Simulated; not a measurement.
# F6Au2K2, a composed functional: a self-consistent calculation at fixed positions

Program: an electronic-structure code (development build), plane waves with its own PAW datasets. The cell is a known structure type with other elements put in, at an estimated volume, with no exact symmetry. It was generated, and needn't be a real material.

## Input

Lengths are in Å, energies in eV and positions fractional. Keys for the starting density, mixing and convergence are left out.

```yaml
crystal:
  lattice:
    - [-3.04704012, 3.01125965, 3.94659149]
    - [3.05863055, -3.05974806, 3.9923483]
    - [3.03244625, 3.04515419, -3.98352056]
  atoms:
    - { symbol: F, position: [0.727065, 0.217203, 0.932659] }
    - { symbol: F, position: [0.258296, 0.266154, 0.511866] }
    - { symbol: F, position: [0.27113, 0.8029, 0.040834] }
    - { symbol: F, position: [0.782051, 0.738714, 0.501346] }
    - { symbol: Au, position: [0.463856, 0.976492, 0.490836] }
    - { symbol: Au, position: [0.014699, 0.487418, 0.500649] }
    - { symbol: K, position: [0.221066, 0.250273, 0.986537] }
    - { symbol: K, position: [0.730171, 0.773672, 0.029382] }
    - { symbol: F, position: [0.741484, 0.230893, 0.49345] }
    - { symbol: F, position: [0.260355, 0.749191, 0.476706] }
kpoints:
  mp_grid: { grid: [4, 4, 4], shift: [0.0, 0.0, 0.5] }
magnetization:
  spin_polarized: false
scf:
  occupations: { method: cold, width: 0.1609 }
  lower_state_search: "off"
hamiltonian:
  pseudopotentials: { kind: paw }
  xc:
    exchange: { pbe: { weight: 1.0, kappa: 0.501, mu: 0.1848 } }
    correlation: lyp
basis:
  ecutwfc: 420
```

## Result

- Free energy: -34011.6700 eV per cell, -3401.1670 eV per atom (its zero depends on the PAW datasets)
- Energy extrapolated to zero smearing: -34011.6722 eV per cell
- Valence electrons: 98
- k-points at the start of the run: 32
- Spin: not polarised

Electrons near each atom are the smooth valence density's integral over a sphere (radii in Å: F 0.96, Au 1.40, K 1.40). The spheres may overlap, only waves up to 11 Å⁻¹ are summed, and the values aren't ionic charges.

| Atom | Electrons |
|---|---|
| F 1 | 6.74 |
| F 2 | 6.74 |
| F 3 | 6.73 |
| F 4 | 6.68 |
| Au 5 | 19.10 |
| Au 6 | 18.05 |
| K 7 | 7.82 |
| K 8 | 7.82 |
| F 9 | 6.72 |
| F 10 | 7.04 |

Long-wave Fourier components of the smooth valence density, as its integral over the cell times exp(-iG·r), in electrons:

| h k l | d, Å | Re | Im |
|---|---|---|---|
| 0 1 -1 | 4.843 | -2.30 | 0.15 |
| 0 1 0 | 4.839 | 3.79 | 0.77 |
| 1 0 -1 | 4.826 | 0.88 | 3.31 |
| 1 0 0 | 4.787 | -0.72 | -4.80 |
| 1 -1 0 | 4.305 | -29.0 | 2.96 |
| 0 0 1 | 4.284 | -29.6 | -1.10 |
| 1 1 -1 | 3.969 | 27.6 | 0.10 |
| 1 -1 -1 | 3.046 | 23.2 | 0.13 |
| 1 -1 1 | 3.028 | 22.6 | 1.63 |
| 0 2 -1 | 2.934 | -21.3 | -0.89 |
| 1 1 -2 | 2.921 | -22.2 | -7.60 |
| 2 0 -1 | 2.903 | -20.6 | -8.21 |
| 1 1 0 | 2.902 | -21.7 | -3.19 |
| 1 -2 0 | 2.585 | -5.84 | -1.78 |

This state isn't known to be the ground state.
